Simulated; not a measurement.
# Co6BaP4, a composed functional +U: a self-consistent calculation at fixed positions

Program: an electronic-structure code (development build), plane waves with its own PAW datasets. The cell is a known structure type with other elements put in, at an estimated volume. It was generated, and needn't be a real material.

## Input

Lengths are in Å, energies in eV and positions fractional. Keys for the starting density, mixing and convergence are left out.

```yaml
crystal:
  lattice:
    - [3.458166, 5.989717, 0.0]
    - [-3.458166, 5.989717, 0.0]
    - [0.0, 0.0, 3.537177]
  atoms:
    - { symbol: Co, position: [0.5355, 0.929, 0.0] }
    - { symbol: Co, position: [0.929, 0.5355, 0.0] }
    - { symbol: Co, position: [0.5355, 0.5355, 0.0] }
    - { symbol: Co, position: [0.1996, 0.6008, 0.5] }
    - { symbol: Co, position: [0.6008, 0.1996, 0.5] }
    - { symbol: Co, position: [0.1996, 0.1996, 0.5] }
    - { symbol: Ba, position: [0.0, 0.0, 0.0] }
    - { symbol: P, position: [0.8151, 0.3698, 0.5] }
    - { symbol: P, position: [0.3698, 0.8151, 0.5] }
    - { symbol: P, position: [0.8151, 0.8151, 0.5] }
    - { symbol: P, position: [0.3333, 0.3334, 0.0] }
kpoints:
  mp_grid: { grid: [3, 3, 5], shift: [0.0, 0.0, 0.0] }
magnetization:
  spin_polarized: false
scf:
  occupations: { method: tetrahedron }
  lower_state_search: "off"
hamiltonian:
  pseudopotentials: { kind: paw }
  xc: { exchange: { b88: 0.33, pbe: 0.67 }, correlation: lyp }
  hubbard:
    projectors: all-electron-ortho-atomic
    sites: [{ species: Co, l: d, u_eff: 3.0 }]
basis:
  ecutwfc: 420
```

## Result

- Free energy: -39746.2083 eV per cell, -3613.2917 eV per atom (its zero depends on the PAW datasets)
- Valence electrons: 132
- k-points at the start of the run: 12
- Spin: not polarised

Electrons near each atom are the smooth valence density's integral over a sphere (radii in Å: Co 1.39, Ba 1.40, P 1.39). The spheres may overlap, only waves up to 11 Å⁻¹ are summed, and the values aren't ionic charges.

| Atom | Electrons |
|---|---|
| Co 1 | 16.85 |
| Co 2 | 16.85 |
| Co 3 | 16.85 |
| Co 4 | 17.01 |
| Co 5 | 17.01 |
| Co 6 | 17.01 |
| Ba 7 | 7.71 |
| P 8 | 4.85 |
| P 9 | 4.85 |
| P 10 | 4.85 |
| P 11 | 4.95 |

Eigenvalues of the Hubbard occupation matrices (for one spin):

- Co 1 3d: 0.67 0.75 0.82 0.84 0.94
- Co 2 3d: 0.67 0.75 0.82 0.84 0.94
- Co 3 3d: 0.67 0.75 0.82 0.84 0.94
- Co 4 3d: 0.74 0.75 0.81 0.87 0.90
- Co 5 3d: 0.74 0.75 0.81 0.87 0.90
- Co 6 3d: 0.74 0.75 0.81 0.87 0.90

Long-wave Fourier components of the smooth valence density, as its integral over the cell times exp(-iG·r), in electrons:

| h k l | d, Å | Re | Im |
|---|---|---|---|
| 0 1 0 | 5.990 | -13.3 | -5.87 |
| 1 0 0 | 5.990 | -13.3 | -5.87 |
| 1 1 0 | 5.990 | -13.3 | 5.87 |
| 0 0 1 | 3.537 | -0.33 | 0.00 |
| 1 2 0 | 3.458 | -11.6 | 0.00 |
| 1 -1 0 | 3.458 | -11.6 | 0.00 |
| 2 1 0 | 3.458 | -11.6 | 0.00 |
| 0 1 1 | 3.046 | -8.69 | 24.3 |
| 0 1 -1 | 3.046 | -8.69 | 24.3 |
| 1 0 1 | 3.046 | -8.69 | 24.3 |
| 1 0 -1 | 3.046 | -8.69 | 24.3 |
| 1 1 1 | 3.046 | -8.69 | -24.3 |
| 1 1 -1 | 3.046 | -8.69 | -24.3 |
| 0 2 0 | 2.995 | 14.1 | -22.3 |

This state isn't known to be the ground state.
